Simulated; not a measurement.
# Cu4Sn4, r2SCAN: a self-consistent calculation at fixed positions

Program: an electronic-structure code (development build), plane waves with its own PAW datasets. The cell is strained, with displaced atoms. It was generated, and needn't be a real material.

## Input

Lengths are in Å, energies in eV and positions fractional. Keys for the starting density, mixing and convergence are left out.

```yaml
crystal:
  lattice:
    - [4.158976, 0.002923, -5.031048]
    - [-2.075609, 3.599388, 0.00111]
    - [4.149897, 0.000792, 5.023569]
  atoms:
    - { symbol: Cu, position: [0.99673, 0.020095, 0.039425] }
    - { symbol: Cu, position: [0.536025, 0.994164, 0.478465] }
    - { symbol: Cu, position: [0.252849, 0.009867, 0.748054] }
    - { symbol: Cu, position: [0.774425, 0.023941, 0.289953] }
    - { symbol: Sn, position: [0.041809, 0.690812, 0.331509] }
    - { symbol: Sn, position: [0.555385, 0.724574, 0.785769] }
    - { symbol: Sn, position: [0.512623, 0.420511, 0.207952] }
    - { symbol: Sn, position: [0.917697, 0.359065, 0.69698] }
kpoints:
  mp_grid: { grid: [3, 5, 3], shift: [0.5, 0.5, 0.0] }
magnetization:
  spin_polarized: false
scf:
  occupations: { method: fermi_dirac }
  lower_state_search: "off"
hamiltonian:
  pseudopotentials: { kind: paw }
  xc: r2scan
basis:
  ecutwfc: 500
```

## Result

- Free energy: -50677.4075 eV per cell, -6334.6759 eV per atom (its zero depends on the PAW datasets)
- Energy extrapolated to zero smearing: -50677.3719 eV per cell
- Valence electrons: 132
- k-points at the start of the run: 23
- Spin: not polarised

Electrons near each atom are the smooth valence density's integral over a sphere (radii in Å: Cu 1.40, Sn 1.40). The spheres may overlap, only waves up to 11 Å⁻¹ are summed, and the values aren't ionic charges.

| Atom | Electrons |
|---|---|
| Cu 1 | 18.61 |
| Cu 2 | 19.12 |
| Cu 3 | 18.64 |
| Cu 4 | 19.28 |
| Sn 5 | 12.37 |
| Sn 6 | 12.27 |
| Sn 7 | 12.35 |
| Sn 8 | 12.37 |

Long-wave Fourier components of the smooth valence density, as its integral over the cell times exp(-iG·r), in electrons:

| h k l | d, Å | Re | Im |
|---|---|---|---|
| 1 0 0 | 5.859 | 1.62 | 11.8 |
| 0 0 1 | 5.849 | -8.88 | -5.15 |
| 1 0 -1 | 5.027 | -4.75 | -2.26 |
| 1 -1 0 | 3.841 | -0.86 | 5.40 |
| 0 1 -1 | 3.839 | -2.85 | -1.56 |
| 0 1 0 | 3.600 | 43.3 | 1.56 |
| 1 0 1 | 3.600 | 40.6 | -10.4 |
| 1 -1 1 | 3.597 | 47.9 | -10.2 |
| 2 0 -1 | 3.041 | 6.82 | 14.5 |
| 1 0 -2 | 3.036 | 6.39 | 6.78 |
| 2 0 0 | 2.929 | 24.1 | -4.37 |
| 1 1 -1 | 2.928 | -23.5 | 6.26 |
| 2 -1 0 | 2.927 | -28.1 | -8.99 |
| 1 -1 -1 | 2.926 | 24.8 | 4.12 |

This state isn't known to be the ground state.
